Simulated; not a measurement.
# As8Ca4Zn7, a composed functional: a self-consistent calculation at fixed positions

Program: an electronic-structure code (development build), plane waves with its own PAW datasets. The cell is a crystal's, with a point defect. It was generated, and needn't be a real material.

## Input

Lengths are in Å, energies in eV and positions fractional. Keys for the starting density, mixing and convergence are left out.

```yaml
crystal:
  lattice:
    - [4.085949, -0.041723, -6.951742]
    - [-4.259857, 7.277604, -0.060347]
    - [4.213548, -0.085419, 7.027501]
  atoms:
    - { symbol: As, position: [0.047773, 0.332096, 0.258509] }
    - { symbol: As, position: [0.976919, 0.804377, 0.252537] }
    - { symbol: As, position: [0.533932, 0.29774, 0.736141] }
    - { symbol: As, position: [0.514221, 0.805385, 0.744273] }
    - { symbol: As, position: [0.452662, 0.129621, 0.213181] }
    - { symbol: As, position: [0.417926, 0.627609, 0.182096] }
    - { symbol: As, position: [0.955788, 0.116476, 0.682035] }
    - { symbol: As, position: [0.920546, 0.642184, 0.652091] }
    - { symbol: Ca, position: [0.928281, 0.974175, 0.952497] }
    - { symbol: Ca, position: [0.008765, 0.450997, 0.010915] }
    - { symbol: Ca, position: [0.469562, 0.993629, 0.504036] }
    - { symbol: Ca, position: [0.529979, 0.490154, 0.496053] }
    - { symbol: Zn, position: [0.364235, 0.376476, 0.981569] }
    - { symbol: Zn, position: [0.313546, 0.832357, 0.976548] }
    - { symbol: Zn, position: [0.815522, 0.310289, 0.44962] }
    - { symbol: Zn, position: [0.821001, 0.799045, 0.448307] }
    - { symbol: Zn, position: [0.124191, 0.635419, 0.488276] }
    - { symbol: Zn, position: [0.613658, 0.157972, 0.988203] }
    - { symbol: Zn, position: [0.679544, 0.659704, 0.029578] }
kpoints:
  mp_grid: { grid: [3, 3, 3], shift: [0.5, 0.5, 0.0] }
magnetization:
  spin_polarized: false
scf:
  occupations: { method: gaussian, width: 0.0567 }
  lower_state_search: "off"
hamiltonian:
  pseudopotentials: { kind: paw }
  xc: { exchange: rpbe, correlation: vwn5 }
basis:
  ecutwfc: 420
```

## Result

- Free energy: -70075.7606 eV per cell, -3688.1979 eV per atom (its zero depends on the PAW datasets)
- Energy extrapolated to zero smearing: -70075.7506 eV per cell
- Valence electrons: 244
- k-points at the start of the run: 14
- Spin: not polarised

Electrons near each atom are the smooth valence density's integral over a sphere (radii in Å: As 1.40, Ca 1.40, Zn 1.40). The spheres may overlap, only waves up to 11 Å⁻¹ are summed, and the values aren't ionic charges.

| Atom | Electrons |
|---|---|
| As 1 | 14.26 |
| As 2 | 14.65 |
| As 3 | 14.17 |
| As 4 | 14.27 |
| As 5 | 14.35 |
| As 6 | 14.52 |
| As 7 | 14.09 |
| As 8 | 14.39 |
| Ca 9 | 8.54 |
| Ca 10 | 8.72 |
| Ca 11 | 8.62 |
| Ca 12 | 8.63 |
| Zn 13 | 11.44 |
| Zn 14 | 11.25 |
| Zn 15 | 11.27 |
| Zn 16 | 11.50 |
| Zn 17 | 11.33 |
| Zn 18 | 11.12 |
| Zn 19 | 11.82 |

Long-wave Fourier components of the smooth valence density, as its integral over the cell times exp(-iG·r), in electrons:

| h k l | d, Å | Re | Im |
|---|---|---|---|
| 0 1 0 | 7.211 | -10.1 | 11.2 |
| 1 0 -1 | 6.989 | -10.9 | -7.31 |
| 0 1 -1 | 6.513 | 2.90 | -17.5 |
| 1 -1 0 | 6.413 | -7.15 | -4.58 |
| 0 0 1 | 6.361 | 3.77 | -6.24 |
| 1 0 0 | 6.297 | -8.13 | 15.6 |
| 1 1 -1 | 5.033 | -0.93 | -14.3 |
| 1 -1 -1 | 5.004 | 7.84 | 9.09 |
| 1 -1 1 | 4.148 | 9.78 | 11.2 |
| 0 2 -1 | 4.052 | 2.54 | 2.99 |
| 1 -2 0 | 4.020 | -8.08 | -21.7 |
| 1 1 -2 | 3.959 | 10.4 | 2.83 |
| 0 1 1 | 3.943 | 6.18 | 2.42 |
| 1 1 0 | 3.935 | -4.00 | 17.3 |

This state isn't known to be the ground state.
